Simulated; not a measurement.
# Ba8Zn4N8Co, a composed functional: a self-consistent calculation at fixed positions

Program: an electronic-structure code (development build), plane waves with its own PAW datasets. The cell is a crystal's, with a point defect. It was generated, and needn't be a real material.

## Input

Lengths are in Å, energies in eV and positions fractional. Keys for the starting density, mixing and convergence are left out.

```yaml
crystal:
  lattice:
    - [-2.130888, 1.995015, 6.46932]
    - [8.308406, 0.110577, -0.103592]
    - [0.110577, 8.726361, -0.202185]
  atoms:
    - { symbol: Ba, position: [0.692183, 0.164793, 0.334548] }
    - { symbol: Ba, position: [0.691129, 0.663102, 0.350805] }
    - { symbol: Ba, position: [0.695951, 0.177899, 0.814939] }
    - { symbol: Ba, position: [0.694257, 0.660063, 0.834937] }
    - { symbol: Ba, position: [0.319121, 0.335864, 0.158925] }
    - { symbol: Ba, position: [0.283436, 0.819285, 0.182861] }
    - { symbol: Ba, position: [0.328854, 0.330148, 0.664828] }
    - { symbol: Ba, position: [0.279109, 0.81238, 0.689337] }
    - { symbol: Zn, position: [0.000936, 0.98797, 0.017147] }
    - { symbol: Zn, position: [0.993168, 0.505705, 0.009336] }
    - { symbol: Zn, position: [0.98596, 0.976958, 0.496432] }
    - { symbol: Zn, position: [0.975277, 0.47639, 0.512504] }
    - { symbol: "N", position: [0.294524, 0.067778, 0.926965] }
    - { symbol: "N", position: [0.2549, 0.5727, 0.937841] }
    - { symbol: "N", position: [0.256252, 0.064868, 0.413111] }
    - { symbol: "N", position: [0.25223, 0.568213, 0.429995] }
    - { symbol: "N", position: [0.719052, 0.435313, 0.577036] }
    - { symbol: "N", position: [0.741526, 0.940675, 0.550443] }
    - { symbol: "N", position: [0.718776, 0.416582, 0.064361] }
    - { symbol: "N", position: [0.730556, 0.941441, 0.078962] }
    - { symbol: Co, position: [0.969302, 0.502867, 0.285077] }
kpoints:
  mp_grid: { grid: [3, 3, 2], shift: [0.0, 0.0, 0.5] }
magnetization:
  spin_polarized: false
scf:
  occupations: { method: gaussian, width: 0.0933 }
  lower_state_search: "off"
hamiltonian:
  pseudopotentials: { kind: paw }
  xc: { exchange: pbe, correlation: vwn5 }
basis:
  ecutwfc: 420
```

## Result

- Free energy: -69808.2396 eV per cell, -3324.2019 eV per atom (its zero depends on the PAW datasets)
- Energy extrapolated to zero smearing: -69808.2130 eV per cell
- Valence electrons: 185
- k-points at the start of the run: 9
- Spin: not polarised

Electrons near each atom are the smooth valence density's integral over a sphere (radii in Å: Ba 1.40, Zn 1.40, N 1.02, Co 1.39). The spheres may overlap, only waves up to 11 Å⁻¹ are summed, and the values aren't ionic charges.

| Atom | Electrons |
|---|---|
| Ba 1 | 7.44 |
| Ba 2 | 7.48 |
| Ba 3 | 7.43 |
| Ba 4 | 7.39 |
| Ba 5 | 7.43 |
| Ba 6 | 7.44 |
| Ba 7 | 7.42 |
| Ba 8 | 7.38 |
| Zn 9 | 11.99 |
| Zn 10 | 12.54 |
| Zn 11 | 12.79 |
| Zn 12 | 12.91 |
| N 13 | 4.71 |
| N 14 | 4.85 |
| N 15 | 4.78 |
| N 16 | 4.73 |
| N 17 | 4.95 |
| N 18 | 4.96 |
| N 19 | 4.79 |
| N 20 | 4.75 |
| Co 21 | 16.96 |

Long-wave Fourier components of the smooth valence density, as its integral over the cell times exp(-iG·r), in electrons:

| h k l | d, Å | Re | Im |
|---|---|---|---|
| 0 0 1 | 8.383 | -4.51 | -17.2 |
| 0 1 0 | 7.855 | -18.0 | 1.16 |
| 1 0 0 | 6.487 | 34.1 | 6.04 |
| 0 1 1 | 6.089 | 3.94 | 12.4 |
| 1 -1 0 | 6.064 | -16.6 | -9.31 |
| 1 0 1 | 6.000 | -2.20 | -22.0 |
| 0 1 -1 | 5.431 | 1.75 | -11.1 |
| 1 -1 1 | 5.370 | 0.31 | 11.7 |
| 1 -1 -1 | 4.556 | 2.58 | -13.1 |
| 1 0 -1 | 4.555 | -5.83 | 11.4 |
| 1 1 0 | 4.354 | -10.1 | 1.41 |
| 1 1 1 | 4.332 | 0.98 | 15.2 |
| 0 0 2 | 4.191 | 24.3 | 3.85 |
| 1 0 2 | 4.074 | 22.1 | 4.50 |

This state isn't known to be the ground state.
